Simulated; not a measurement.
# Ga4Ag4Ca4, r2SCAN: a self-consistent calculation at fixed positions

Program: an electronic-structure code (development build), plane waves with its own PAW datasets. The cell is a known structure type with other elements put in, then strained and with its atoms displaced. It was generated, and needn't be a real material.

## Input

Lengths are in Å, energies in eV and positions fractional. Keys for the starting density, mixing and convergence are left out.

```yaml
crystal:
  lattice:
    - [7.142576, 0.097269, -0.116367]
    - [0.06067, 4.682509, -0.117047]
    - [-0.123574, -0.199278, 7.743524]
  atoms:
    - { symbol: Ga, position: [0.189465, 0.246311, 0.078414] }
    - { symbol: Ga, position: [0.344172, 0.689547, 0.568218] }
    - { symbol: Ga, position: [0.674887, 0.274834, 0.408324] }
    - { symbol: Ga, position: [0.843314, 0.772094, 0.924457] }
    - { symbol: Ag, position: [0.285894, 0.197931, 0.405588] }
    - { symbol: Ag, position: [0.21353, 0.697779, 0.890124] }
    - { symbol: Ag, position: [0.750717, 0.274339, 0.073846] }
    - { symbol: Ag, position: [0.711019, 0.748918, 0.600287] }
    - { symbol: Ca, position: [0.04957, 0.264457, 0.728395] }
    - { symbol: Ca, position: [0.524124, 0.786302, 0.201821] }
    - { symbol: Ca, position: [0.479129, 0.226168, 0.788048] }
    - { symbol: Ca, position: [0.014889, 0.794372, 0.29446] }
kpoints:
  mp_grid: { grid: [3, 4, 3], shift: [0.5, 0.5, 0.5] }
magnetization:
  spin_polarized: false
scf:
  occupations: { method: fermi_dirac }
  lower_state_search: "off"
hamiltonian:
  pseudopotentials: { kind: paw }
  xc: r2scan
basis:
  ecutwfc: 500
```

## Result

- Free energy: -52867.1325 eV per cell, -4405.5944 eV per atom (its zero depends on the PAW datasets)
- Energy extrapolated to zero smearing: -52867.0470 eV per cell
- Valence electrons: 168
- k-points at the start of the run: 18
- Spin: not polarised

Electrons near each atom are the smooth valence density's integral over a sphere (radii in Å: Ga 1.40, Ag 1.40, Ca 1.40). The spheres may overlap, only waves up to 11 Å⁻¹ are summed, and the values aren't ionic charges.

| Atom | Electrons |
|---|---|
| Ga 1 | 12.04 |
| Ga 2 | 12.10 |
| Ga 3 | 11.98 |
| Ga 4 | 12.04 |
| Ag 5 | 18.25 |
| Ag 6 | 18.27 |
| Ag 7 | 18.18 |
| Ag 8 | 18.16 |
| Ca 9 | 8.53 |
| Ca 10 | 8.48 |
| Ca 11 | 8.49 |
| Ca 12 | 8.45 |

Long-wave Fourier components of the smooth valence density, as its integral over the cell times exp(-iG·r), in electrons:

| h k l | d, Å | Re | Im |
|---|---|---|---|
| 0 0 1 | 7.733 | 1.89 | 2.57 |
| 1 0 0 | 7.138 | -5.48 | -3.37 |
| 1 0 -1 | 5.329 | 18.2 | -0.21 |
| 1 0 1 | 5.165 | 24.4 | 5.50 |
| 0 1 0 | 4.677 | -2.38 | -0.97 |
| 0 1 -1 | 4.094 | 22.7 | 4.65 |
| 1 1 0 | 3.958 | -3.85 | 4.46 |
| 0 1 1 | 3.916 | -28.5 | -11.2 |
| 1 -1 0 | 3.867 | 4.51 | -3.42 |
| 0 0 2 | 3.867 | 20.5 | 4.74 |
| 1 1 -1 | 3.612 | 18.6 | 11.7 |
| 2 0 0 | 3.569 | -49.1 | -8.35 |
| 1 -1 1 | 3.493 | -27.4 | 1.58 |
| 1 0 -2 | 3.445 | -24.3 | -2.14 |

This state isn't known to be the ground state.
